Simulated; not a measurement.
# NaBeH3, a composed functional: a self-consistent calculation at fixed positions

Program: an electronic-structure code (development build), plane waves with its own PAW datasets. The cell matches entry 4343940 of the Crystallography Open Database, at 0.990 times its volume per atom.

## Input

Lengths are in Å, energies in eV and positions fractional. Keys for the starting density, mixing and convergence are left out.

```yaml
crystal:
  lattice:
    - [3.2547, 0.0, 0.0]
    - [0.0, 3.2547, 0.0]
    - [0.0, 0.0, 3.2547]
  atoms:
    - { symbol: Na, position: [0.5, 0.5, 0.5] }
    - { symbol: Be, position: [0.0, 0.0, 0.0] }
    - { symbol: H, position: [0.0, 0.0, 0.5] }
    - { symbol: H, position: [0.5, 0.0, 0.0] }
    - { symbol: H, position: [0.0, 0.5, 0.0] }
kpoints:
  mp_grid: { grid: [6, 6, 6], shift: [0.5, 0.5, 0.5] }
magnetization:
  spin_polarized: false
scf:
  occupations: { method: cold, width: 0.2448 }
  lower_state_search: "off"
hamiltonian:
  pseudopotentials: { kind: paw }
  xc: { exchange: { b88: 0.75, slater: 0.25 }, correlation: lda }
basis:
  ecutwfc: 420
```

## Result

- Free energy: -1635.2505 eV per cell, -327.0501 eV per atom (its zero depends on the PAW datasets)
- Energy extrapolated to zero smearing: -1635.2505 eV per cell
- Valence electrons: 14
- k-points at the start of the run: 10
- Spin: not polarised

Electrons near each atom are the smooth valence density's integral over a sphere (radii in Å: Na 1.40, Be 1.31, H 0.66). The spheres may overlap, only waves up to 11 Å⁻¹ are summed, and the values aren't ionic charges.

| Atom | Electrons |
|---|---|
| Na 1 | 8.48 |
| Be 2 | 2.25 |
| H 3 | 0.74 |
| H 4 | 0.74 |
| H 5 | 0.74 |

Long-wave Fourier components of the smooth valence density, as its integral over the cell times exp(-iG·r), in electrons:

| h k l | d, Å | Re | Im |
|---|---|---|---|
| 0 0 1 | 3.255 | -5.41 | 0.00 |
| 0 1 0 | 3.255 | -5.41 | 0.00 |
| 1 0 0 | 3.255 | -5.41 | 0.00 |
| 0 1 1 | 2.301 | 5.40 | 0.00 |
| 0 1 -1 | 2.301 | 5.40 | 0.00 |
| 1 0 1 | 2.301 | 5.40 | 0.00 |
| 1 0 -1 | 2.301 | 5.40 | 0.00 |
| 1 1 0 | 2.301 | 5.40 | 0.00 |
| 1 -1 0 | 2.301 | 5.40 | 0.00 |
| 1 1 1 | 1.879 | -6.49 | 0.00 |
| 1 1 -1 | 1.879 | -6.49 | 0.00 |
| 1 -1 1 | 1.879 | -6.49 | 0.00 |
| 1 -1 -1 | 1.879 | -6.49 | 0.00 |
| 0 0 2 | 1.627 | 5.45 | 0.00 |

This state isn't known to be the ground state.
